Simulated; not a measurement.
# Ag4Sb2, a composed functional: a self-consistent calculation at fixed positions

Program: an electronic-structure code (development build), plane waves with its own PAW datasets. The cell is a crystal's, with a point defect. It was generated, and needn't be a real material.

## Input

Lengths are in Å, energies in eV and positions fractional. Keys for the starting density, mixing and convergence are left out.

```yaml
crystal:
  lattice:
    - [2.31266, 4.046058, -0.007078]
    - [-2.34289, 4.063511, 0.004092]
    - [-0.009383, -2.706192, 8.132416]
  atoms:
    - { symbol: Ag, position: [0.098724, 0.147625, 0.416046] }
    - { symbol: Ag, position: [0.903194, 0.845029, 0.574762] }
    - { symbol: Ag, position: [0.469655, 0.427296, 0.309589] }
    - { symbol: Ag, position: [0.530286, 0.56876, 0.685885] }
    - { symbol: Sb, position: [0.233808, 0.233993, 0.748567] }
    - { symbol: Sb, position: [0.720832, 0.731608, 0.216119] }
kpoints:
  mp_grid: { grid: [3, 3, 1], shift: [0, 0, 0] }
magnetization:
  spin_polarized: false
scf:
  occupations: { method: fermi_dirac, width: 0.0116 }
hamiltonian:
  pseudopotentials: { kind: paw }
  xc: { exchange: pbesol, correlation: pbesol, exx: { coeff: 0.236 } }
basis:
  ecutwfc: 420
```

## Result

The hybrid ran on the mesh above. Its free energy and density were then corrected to a 5×5×3 mesh, by adding the change that a PBEsol run showed between the two meshes.

- Free energy: -43033.6594 eV per cell, -7172.2766 eV per atom (its zero depends on the PAW datasets)
- Valence electrons: 106
- k-points at the start of the run: 5
- Spin: not polarised

Electrons near each atom are the smooth valence density's integral over a sphere (radii in Å: Ag 1.40, Sb 1.40). The spheres may overlap, only waves up to 11 Å⁻¹ are summed, and the values aren't ionic charges.

| Atom | Electrons |
|---|---|
| Ag 1 | 18.16 |
| Ag 2 | 18.14 |
| Ag 3 | 18.18 |
| Ag 4 | 18.20 |
| Sb 5 | 13.10 |
| Sb 6 | 13.01 |

Long-wave Fourier components of the smooth valence density, as its integral over the cell times exp(-iG·r), in electrons:

| h k l | d, Å | Re | Im |
|---|---|---|---|
| 0 0 1 | 8.131 | -42.0 | -0.79 |
| 0 0 2 | 4.066 | -25.8 | -4.34 |
| 1 1 -1 | 4.000 | -12.5 | -0.24 |
| 0 1 0 | 3.998 | -9.74 | 0.04 |
| 1 0 0 | 3.968 | -5.71 | -0.29 |
| 1 1 0 | 3.847 | 3.35 | -4.92 |
| 0 1 -1 | 3.840 | -2.90 | 0.03 |
| 1 0 -1 | 3.827 | -17.9 | -0.44 |
| 0 1 1 | 3.380 | -7.24 | 2.88 |
| 1 1 -2 | 3.378 | -8.02 | 1.56 |
| 1 0 1 | 3.352 | -3.15 | 4.25 |
| 1 1 1 | 3.117 | -8.77 | -1.35 |
| 1 0 -2 | 3.111 | 10.8 | -0.11 |
| 0 1 -2 | 3.111 | -4.19 | 0.60 |

This state isn't known to be the ground state.
